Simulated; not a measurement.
# Ti4Ni12, PBE: a self-consistent calculation at fixed positions

Program: an electronic-structure code (development build), plane waves with its own PAW datasets. The cell matches entry 1010452 of the Crystallography Open Database, at 1.010 times its volume per atom.

## Input

Lengths are in Å, energies in eV and positions fractional. Keys for the starting density, mixing and convergence are left out.

```yaml
crystal:
  lattice:
    - [5.112223, 0.0, 0.0]
    - [-2.556112, 4.42732, 0.0]
    - [0.0, 0.0, 8.330436]
  atoms:
    - { symbol: Ti, position: [0.0, 0.0, 0.0] }
    - { symbol: Ti, position: [0.0, 0.0, 0.5] }
    - { symbol: Ti, position: [0.3333, 0.6667, 0.25] }
    - { symbol: Ti, position: [0.6666, 0.3333, 0.75] }
    - { symbol: Ni, position: [0.5, 0.0, 0.0] }
    - { symbol: Ni, position: [0.5, 0.5, 0.5] }
    - { symbol: Ni, position: [0.0, 0.5, 0.0] }
    - { symbol: Ni, position: [0.5, 0.0, 0.5] }
    - { symbol: Ni, position: [0.5, 0.5, 0.0] }
    - { symbol: Ni, position: [0.0, 0.5, 0.5] }
    - { symbol: Ni, position: [0.8333, 0.6667, 0.25] }
    - { symbol: Ni, position: [0.1666, 0.8333, 0.75] }
    - { symbol: Ni, position: [0.3333, 0.1666, 0.25] }
    - { symbol: Ni, position: [0.1667, 0.3333, 0.75] }
    - { symbol: Ni, position: [0.8334, 0.1667, 0.25] }
    - { symbol: Ni, position: [0.6667, 0.8334, 0.75] }
kpoints:
  mp_grid: { grid: [4, 4, 2], shift: [0.0, 0.0, 0.0] }
magnetization:
  spin_polarized: false
scf:
  occupations: { method: fermi_dirac }
  lower_state_search: "off"
hamiltonian:
  pseudopotentials: { kind: paw }
  xc: pbe
basis:
  ecutwfc: 420
```

## Result

- Free energy: -80083.0927 eV per cell, -5005.1933 eV per atom (its zero depends on the PAW datasets)
- Energy extrapolated to zero smearing: -80083.0186 eV per cell
- Valence electrons: 264
- k-points at the start of the run: 20
- Spin: not polarised

Electrons near each atom are the smooth valence density's integral over a sphere (radii in Å: Ti 1.40, Ni 1.38). The spheres may overlap, only waves up to 11 Å⁻¹ are summed, and the values aren't ionic charges.

| Atom | Electrons |
|---|---|
| Ti 1 | 11.31 |
| Ti 2 | 11.31 |
| Ti 3 | 11.29 |
| Ti 4 | 11.29 |
| Ni 5 | 17.98 |
| Ni 6 | 17.98 |
| Ni 7 | 17.98 |
| Ni 8 | 17.98 |
| Ni 9 | 17.98 |
| Ni 10 | 17.98 |
| Ni 11 | 17.97 |
| Ni 12 | 17.97 |
| Ni 13 | 17.97 |
| Ni 14 | 17.97 |
| Ni 15 | 17.97 |
| Ni 16 | 17.97 |

Long-wave Fourier components of the smooth valence density, as its integral over the cell times exp(-iG·r), in electrons:

| h k l | d, Å | Re | Im |
|---|---|---|---|
| 0 1 0 | 4.427 | -6.33 | 0.00 |
| 1 -1 0 | 4.427 | -6.33 | 0.00 |
| 1 0 0 | 4.427 | -6.33 | 0.00 |
| 0 1 1 | 3.909 | -11.1 | 0.00 |
| 0 1 -1 | 3.909 | 11.1 | 0.00 |
| 1 -1 1 | 3.909 | -11.1 | 0.00 |
| 1 -1 -1 | 3.909 | 11.1 | 0.00 |
| 1 0 1 | 3.909 | 11.1 | 0.00 |
| 1 0 -1 | 3.909 | -11.1 | 0.00 |
| 0 1 2 | 3.034 | -19.1 | 0.00 |
| 0 1 -2 | 3.034 | -19.1 | 0.00 |
| 1 -1 2 | 3.034 | -19.1 | 0.00 |
| 1 -1 -2 | 3.034 | -19.1 | 0.00 |
| 1 0 2 | 3.034 | -19.1 | 0.00 |

This state isn't known to be the ground state.
